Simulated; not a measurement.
# Cu4Ca2S4, r2SCAN +U: a self-consistent calculation at fixed positions

Program: an electronic-structure code (development build), plane waves with its own PAW datasets. The cell matches entry 4001658 of the Crystallography Open Database, at 1.010 times its volume per atom.

## Input

Lengths are in Å, energies in eV and positions fractional. Keys for the starting density, mixing and convergence are left out.

```yaml
crystal:
  lattice:
    - [3.95297663, 0.0, 6.5444839]
    - [-1.97648832, 3.42337809, 0.0]
    - [3.95297663, 0.0, -6.5444839]
  atoms:
    - { symbol: Cu, position: [0.354895, 0.6667, 0.978405] }
    - { symbol: Cu, position: [0.854895, 0.6667, 0.478405] }
    - { symbol: Cu, position: [0.145105, 0.3333, 0.521595] }
    - { symbol: Cu, position: [0.645105, 0.3333, 0.021595] }
    - { symbol: Ca, position: [0.0, 0.0, 0.0] }
    - { symbol: Ca, position: [0.5, 0.0, 0.5] }
    - { symbol: S, position: [0.0398, 0.6667, 0.2935] }
    - { symbol: S, position: [0.5398, 0.6667, 0.7935] }
    - { symbol: S, position: [0.4602, 0.3333, 0.2065] }
    - { symbol: S, position: [0.9602, 0.3333, 0.7065] }
kpoints:
  mp_grid: { grid: [3, 5, 3], shift: [0.5, 0.0, 0.5] }
magnetization:
  spin_polarized: true
scf:
  occupations: { method: fermi_dirac, width: 0.0359 }
hamiltonian:
  pseudopotentials: { kind: paw }
  xc: r2scan
  hubbard:
    projectors: all-electron-ortho-atomic
    sites: [{ species: Cu, l: d, u_eff: 1.13 }]
basis:
  ecutwfc: 500
```

## Result

- Free energy: -33802.1838 eV per cell, -3380.2184 eV per atom (its zero depends on the PAW datasets)
- Energy extrapolated to zero smearing: -33802.1838 eV per cell
- Valence electrons: 120
- k-points at the start of the run: 23
- Spin: collinear, with every site's spin moment under 0.01 μB

Electrons near each atom are the smooth valence density's integral over a sphere (radii in Å: Cu 1.40, Ca 1.40, S 1.32). The spheres may overlap, only waves up to 11 Å⁻¹ are summed, and the values aren't ionic charges.

| Atom | Electrons |
|---|---|
| Cu 1 | 18.55 |
| Cu 2 | 18.55 |
| Cu 3 | 18.55 |
| Cu 4 | 18.55 |
| Ca 5 | 8.47 |
| Ca 6 | 8.47 |
| S 7 | 5.49 |
| S 8 | 5.49 |
| S 9 | 5.49 |
| S 10 | 5.49 |

Long-wave Fourier components of the smooth valence density, as its integral over the cell times exp(-iG·r), in electrons:

| h k l | d, Å | Re | Im |
|---|---|---|---|
| 1 0 -1 | 6.545 | -34.3 | 0.00 |
| 1 -1 1 | 3.423 | -24.9 | 0.00 |
| 1 0 1 | 3.423 | -24.9 | 0.00 |
| 0 1 0 | 3.423 | -24.9 | 0.00 |
| 2 0 -2 | 3.272 | 0.92 | 0.00 |
| 0 1 -2 | 3.033 | 6.04 | 0.00 |
| 2 -1 0 | 3.033 | 58.6 | 0.00 |
| 0 0 2 | 3.033 | 58.6 | 0.00 |
| 2 0 0 | 3.033 | 6.01 | 0.00 |
| 1 1 -1 | 3.033 | 58.6 | 0.00 |
| 1 -1 -1 | 3.033 | 6.01 | 0.00 |
| 1 1 -3 | 2.365 | 56.1 | 0.00 |
| 3 -1 -1 | 2.365 | -33.0 | 0.00 |
| 1 0 -3 | 2.365 | -33.0 | 0.00 |

This state isn't known to be the ground state.
